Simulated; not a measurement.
# Pr2B12, PBE: a self-consistent calculation at fixed positions

Program: an electronic-structure code (development build), plane waves with its own PAW datasets. The cell is a slab in vacuum. It was generated, and needn't be a real material.

## Input

Lengths are in Å, energies in eV and positions fractional. Keys for the starting density, mixing and convergence are left out.

```yaml
crystal:
  lattice:
    - [4.115985, 0.0, 0.0]
    - [0.08896, 4.122237, 0.0]
    - [0.0, 0.0, 20.734372]
  atoms:
    - { symbol: Pr, position: [0.988534, 0.000245, 0.072136] }
    - { symbol: Pr, position: [0.997671, 0.98362, 0.267648] }
    - { symbol: B, position: [0.503457, 0.505618, 0.115955] }
    - { symbol: B, position: [0.513556, 0.505975, 0.312106] }
    - { symbol: B, position: [0.500388, 0.503767, 0.02569] }
    - { symbol: B, position: [0.471785, 0.520065, 0.222766] }
    - { symbol: B, position: [0.186712, 0.497619, 0.164256] }
    - { symbol: B, position: [0.195755, 0.540039, 0.367317] }
    - { symbol: B, position: [0.765236, 0.494078, 0.170632] }
    - { symbol: B, position: [0.827772, 0.53247, 0.368059] }
    - { symbol: B, position: [0.4932, 0.229366, 0.168032] }
    - { symbol: B, position: [0.541068, 0.23282, 0.366491] }
    - { symbol: B, position: [0.521771, 0.821469, 0.166585] }
    - { symbol: B, position: [0.522285, 0.817918, 0.370098] }
kpoints:
  mp_grid: { grid: [5, 5, 1], shift: [0.5, 0.0, 0.0] }
magnetization:
  spin_polarized: false
scf:
  occupations: { method: fermi_dirac }
  lower_state_search: "off"
hamiltonian:
  pseudopotentials: { kind: paw }
  xc: pbe
basis:
  ecutwfc: 420
```

## Result

- Free energy: -15736.7103 eV per cell, -1124.0507 eV per atom (its zero depends on the PAW datasets)
- Energy extrapolated to zero smearing: -15736.3083 eV per cell
- Valence electrons: 62
- k-points at the start of the run: 13
- Spin: not polarised

Electrons near each atom are the smooth valence density's integral over a sphere (radii in Å: Pr 1.40, B 1.15). The spheres may overlap, only waves up to 11 Å⁻¹ are summed, and the values aren't ionic charges.

| Atom | Electrons |
|---|---|
| Pr 1 | 10.33 |
| Pr 2 | 10.36 |
| B 3 | 3.95 |
| B 4 | 3.55 |
| B 5 | 2.32 |
| B 6 | 3.73 |
| B 7 | 3.62 |
| B 8 | 3.34 |
| B 9 | 4.06 |
| B 10 | 3.55 |
| B 11 | 4.07 |
| B 12 | 3.28 |
| B 13 | 3.62 |
| B 14 | 3.22 |

Long-wave Fourier components of the smooth valence density, as its integral over the cell times exp(-iG·r), in electrons:

| h k l | d, Å | Re | Im |
|---|---|---|---|
| 0 0 1 | 20.734 | 12.4 | -45.2 |
| 0 0 2 | 10.367 | -12.6 | -7.85 |
| 0 0 3 | 6.912 | 5.43 | -6.54 |
| 0 0 4 | 5.184 | -6.09 | -9.31 |
| 0 0 5 | 4.147 | -1.76 | -0.14 |
| 0 1 0 | 4.122 | 1.95 | 1.74 |
| 1 0 0 | 4.115 | 2.49 | 1.61 |
| 0 1 1 | 4.043 | 4.93 | -1.80 |
| 0 1 -1 | 4.043 | 2.05 | 0.49 |
| 1 0 1 | 4.036 | 4.05 | -1.52 |
| 1 0 -1 | 4.036 | 1.94 | 1.60 |
| 0 1 2 | 3.830 | -0.89 | -3.55 |
| 0 1 -2 | 3.830 | 1.18 | 1.93 |
| 1 0 2 | 3.825 | -0.17 | -1.91 |

This state isn't known to be the ground state.
